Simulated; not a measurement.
# Cu2Al2O4, PBE +U: a self-consistent calculation at fixed positions

Program: an electronic-structure code (development build), plane waves with its own PAW datasets. The cell matches entry 1531583 of the Crystallography Open Database, at 0.999 times its volume per atom.

## Input

Lengths are in Å, energies in eV and positions fractional. Keys for the starting density, mixing and convergence are left out.

```yaml
crystal:
  lattice:
    - [2.81830288, 0.0, 0.0]
    - [-1.40915144, 2.44072627, 0.0]
    - [0.0, 0.0, 11.26991233]
  atoms:
    - { symbol: Cu, position: [0.3333, 0.6667, 0.25] }
    - { symbol: Cu, position: [0.6666, 0.3333, 0.75] }
    - { symbol: Al, position: [0.0, 0.0, 0.0] }
    - { symbol: Al, position: [0.0, 0.0, 0.5] }
    - { symbol: O, position: [0.3333, 0.6667, 0.0843] }
    - { symbol: O, position: [0.6666, 0.3333, 0.5843] }
    - { symbol: O, position: [0.3333, 0.6667, 0.4157] }
    - { symbol: O, position: [0.6667, 0.3334, 0.9157] }
kpoints:
  mp_grid: { grid: [7, 7, 2], shift: [0.0, 0.0, 0.5] }
magnetization:
  spin_polarized: false
scf:
  occupations: { method: fermi_dirac }
hamiltonian:
  pseudopotentials: { kind: paw }
  xc: pbe
  hubbard:
    projectors: all-electron-ortho-atomic
    sites: [{ species: Cu, l: d, u: 5.34, j: 0.71 }]
basis:
  ecutwfc: 420
```

## Result

- Free energy: -16600.2455 eV per cell, -2075.0307 eV per atom (its zero depends on the PAW datasets)
- Energy extrapolated to zero smearing: -16600.2455 eV per cell
- Valence electrons: 68
- k-points at the start of the run: 49
- Spin: not polarised

Electrons near each atom are the smooth valence density's integral over a sphere (radii in Å: Cu 1.40, Al 1.40, O 0.95). The spheres may overlap, only waves up to 11 Å⁻¹ are summed, and the values aren't ionic charges.

| Atom | Electrons |
|---|---|
| Cu 1 | 18.96 |
| Cu 2 | 18.96 |
| Al 3 | 4.20 |
| Al 4 | 4.20 |
| O 5 | 5.88 |
| O 6 | 5.88 |
| O 7 | 5.88 |
| O 8 | 5.88 |

Eigenvalues of the Hubbard occupation matrices (for one spin):

- Cu 1 3d: 0.89 0.99 0.99 1.00 1.00
- Cu 2 3d: 0.89 0.99 0.99 1.00 1.00

Long-wave Fourier components of the smooth valence density, as its integral over the cell times exp(-iG·r), in electrons:

| h k l | d, Å | Re | Im |
|---|---|---|---|
| 0 0 2 | 5.635 | -20.3 | 0.00 |
| 0 0 4 | 2.817 | 20.2 | 0.00 |
| 0 1 0 | 2.441 | -20.5 | 0.00 |
| 1 0 0 | 2.441 | -20.6 | -0.01 |
| 1 -1 0 | 2.441 | -20.6 | -0.01 |
| 0 1 1 | 2.385 | 28.9 | 0.00 |
| 0 1 -1 | 2.385 | -28.9 | 0.00 |
| 1 0 1 | 2.385 | -28.9 | -0.01 |
| 1 0 -1 | 2.385 | 28.9 | 0.01 |
| 1 -1 1 | 2.385 | 28.9 | 0.01 |
| 1 -1 -1 | 2.385 | -28.9 | -0.01 |
| 0 1 2 | 2.240 | 8.96 | 0.00 |
| 0 1 -2 | 2.240 | 8.96 | 0.00 |
| 1 0 2 | 2.240 | 8.97 | 0.01 |

This state isn't known to be the ground state.
